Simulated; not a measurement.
# Th4O4Te4, PBE: a self-consistent calculation at fixed positions

Program: an electronic-structure code (development build), plane waves with its own PAW datasets. The cell is strained, with displaced atoms. It was generated, and needn't be a real material.

## Input

Lengths are in Å, energies in eV and positions fractional. Keys for the starting density, mixing and convergence are left out.

```yaml
crystal:
  lattice:
    - [8.511826, -0.020844, 0.165811]
    - [-0.010422, 4.073022, 0.083737]
    - [4.407893, 0.143082, 7.605298]
  atoms:
    - { symbol: Th, position: [0.429686, 0.49634, 0.159424] }
    - { symbol: Th, position: [0.934774, 0.539897, 0.172393] }
    - { symbol: Th, position: [0.345445, 0.005368, 0.804628] }
    - { symbol: Th, position: [0.844475, 0.056205, 0.829834] }
    - { symbol: O, position: [0.965651, 0.962223, 0.998808] }
    - { symbol: O, position: [0.501748, 0.980888, 0.993376] }
    - { symbol: O, position: [0.28731, 0.51325, 0.988174] }
    - { symbol: O, position: [0.711392, 0.524595, 0.004937] }
    - { symbol: Te, position: [0.173416, 0.45604, 0.648583] }
    - { symbol: Te, position: [0.678631, 0.502388, 0.610697] }
    - { symbol: Te, position: [0.070844, 0.976501, 0.373176] }
    - { symbol: Te, position: [0.546493, 0.024529, 0.375997] }
kpoints:
  mp_grid: { grid: [3, 5, 3], shift: [0.5, 0.0, 0.0] }
magnetization:
  spin_polarized: false
scf:
  occupations: { method: fermi_dirac }
  lower_state_search: "off"
hamiltonian:
  pseudopotentials: { kind: paw }
  xc: pbe
basis:
  ecutwfc: 420
```

## Result

- Free energy: -83143.1075 eV per cell, -6928.5923 eV per atom (its zero depends on the PAW datasets)
- Energy extrapolated to zero smearing: -83143.1033 eV per cell
- Valence electrons: 136
- k-points at the start of the run: 23
- Spin: not polarised

Electrons near each atom are the smooth valence density's integral over a sphere (radii in Å: Th 1.40, O 0.95, Te 1.40). The spheres may overlap, only waves up to 11 Å⁻¹ are summed, and the values aren't ionic charges.

| Atom | Electrons |
|---|---|
| Th 1 | 8.78 |
| Th 2 | 8.54 |
| Th 3 | 8.52 |
| Th 4 | 8.62 |
| O 5 | 5.75 |
| O 6 | 5.69 |
| O 7 | 5.68 |
| O 8 | 5.79 |
| Te 9 | 14.34 |
| Te 10 | 14.24 |
| Te 11 | 14.24 |
| Te 12 | 14.24 |

Long-wave Fourier components of the smooth valence density, as its integral over the cell times exp(-iG·r), in electrons:

| h k l | d, Å | Re | Im |
|---|---|---|---|
| 1 0 1 | 7.532 | 0.26 | 1.68 |
| 0 0 1 | 7.513 | 0.38 | 1.79 |
| 1 0 0 | 7.279 | -3.28 | -0.79 |
| 1 0 2 | 4.393 | -4.01 | 7.56 |
| 2 0 1 | 4.253 | 0.27 | 1.77 |
| 1 0 -1 | 4.243 | -2.39 | 0.12 |
| 0 1 0 | 4.070 | -0.13 | -1.00 |
| 2 0 2 | 3.766 | -3.05 | 12.4 |
| 0 0 2 | 3.757 | 5.59 | 0.15 |
| 0 1 1 | 3.642 | 3.33 | -8.11 |
| 2 0 0 | 3.640 | 6.82 | -12.3 |
| 1 1 1 | 3.604 | 6.38 | 1.84 |
| 1 -1 0 | 3.592 | 2.72 | -3.16 |
| 1 -1 1 | 3.559 | -5.53 | 6.09 |

This state isn't known to be the ground state.
